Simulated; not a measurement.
# Zn8Ca4, r2SCAN: a self-consistent calculation at fixed positions

Program: an electronic-structure code (development build), plane waves with its own PAW datasets. The cell is a known structure type with other elements put in, at an estimated volume. It was generated, and needn't be a real material.

## Input

Lengths are in Å, energies in eV and positions fractional. Keys for the starting density, mixing and convergence are left out.

```yaml
crystal:
  lattice:
    - [3.061013, 5.301826, 0.0]
    - [-3.061013, 5.301826, 0.0]
    - [0.0, 0.0, 9.931353]
  atoms:
    - { symbol: Zn, position: [0.0, 0.0, 0.0] }
    - { symbol: Zn, position: [0.0, 0.0, 0.5] }
    - { symbol: Zn, position: [0.83119, 0.83119, 0.25] }
    - { symbol: Zn, position: [0.16881, 0.66238, 0.75] }
    - { symbol: Zn, position: [0.33762, 0.83119, 0.25] }
    - { symbol: Zn, position: [0.16881, 0.16881, 0.75] }
    - { symbol: Zn, position: [0.83119, 0.33762, 0.25] }
    - { symbol: Zn, position: [0.66238, 0.16881, 0.75] }
    - { symbol: Ca, position: [0.3333, 0.3334, 0.06193] }
    - { symbol: Ca, position: [0.6666, 0.6667, 0.56193] }
    - { symbol: Ca, position: [0.3333, 0.3334, 0.43807] }
    - { symbol: Ca, position: [0.6667, 0.6667, 0.93807] }
kpoints:
  mp_grid: { grid: [4, 4, 2], shift: [0.0, 0.0, 0.0] }
magnetization:
  spin_polarized: false
scf:
  occupations: { method: fermi_dirac, width: 0.0453 }
  lower_state_search: "off"
hamiltonian:
  pseudopotentials: { kind: paw }
  xc: r2scan
basis:
  ecutwfc: 500
```

## Result

- Free energy: -33892.2091 eV per cell, -2824.3508 eV per atom (its zero depends on the PAW datasets)
- Energy extrapolated to zero smearing: -33892.1740 eV per cell
- Valence electrons: 136
- k-points at the start of the run: 14
- Spin: not polarised

Electrons near each atom are the smooth valence density's integral over a sphere (radii in Å: Zn 1.40, Ca 1.40). The spheres may overlap, only waves up to 11 Å⁻¹ are summed, and the values aren't ionic charges.

| Atom | Electrons |
|---|---|
| Zn 1 | 10.97 |
| Zn 2 | 10.97 |
| Zn 3 | 10.95 |
| Zn 4 | 10.95 |
| Zn 5 | 10.95 |
| Zn 6 | 10.95 |
| Zn 7 | 10.95 |
| Zn 8 | 10.95 |
| Ca 9 | 8.27 |
| Ca 10 | 8.27 |
| Ca 11 | 8.27 |
| Ca 12 | 8.27 |

Long-wave Fourier components of the smooth valence density, as its integral over the cell times exp(-iG·r), in electrons:

| h k l | d, Å | Re | Im |
|---|---|---|---|
| 0 1 0 | 5.302 | 15.0 | 0.00 |
| 1 0 0 | 5.302 | 15.0 | 0.00 |
| 1 1 0 | 5.302 | 15.0 | 0.00 |
| 0 0 2 | 4.966 | -19.8 | 0.00 |
| 0 1 1 | 4.677 | 8.56 | 0.00 |
| 0 1 -1 | 4.677 | -8.56 | 0.00 |
| 1 0 1 | 4.677 | 8.56 | 0.00 |
| 1 0 -1 | 4.677 | -8.55 | 0.00 |
| 1 1 1 | 4.677 | -8.56 | 0.00 |
| 1 1 -1 | 4.677 | 8.55 | 0.00 |
| 0 1 2 | 3.624 | 1.23 | 0.00 |
| 0 1 -2 | 3.624 | 1.23 | 0.00 |
| 1 0 2 | 3.624 | 1.24 | 0.00 |
| 1 0 -2 | 3.624 | 1.24 | 0.00 |

This state isn't known to be the ground state.
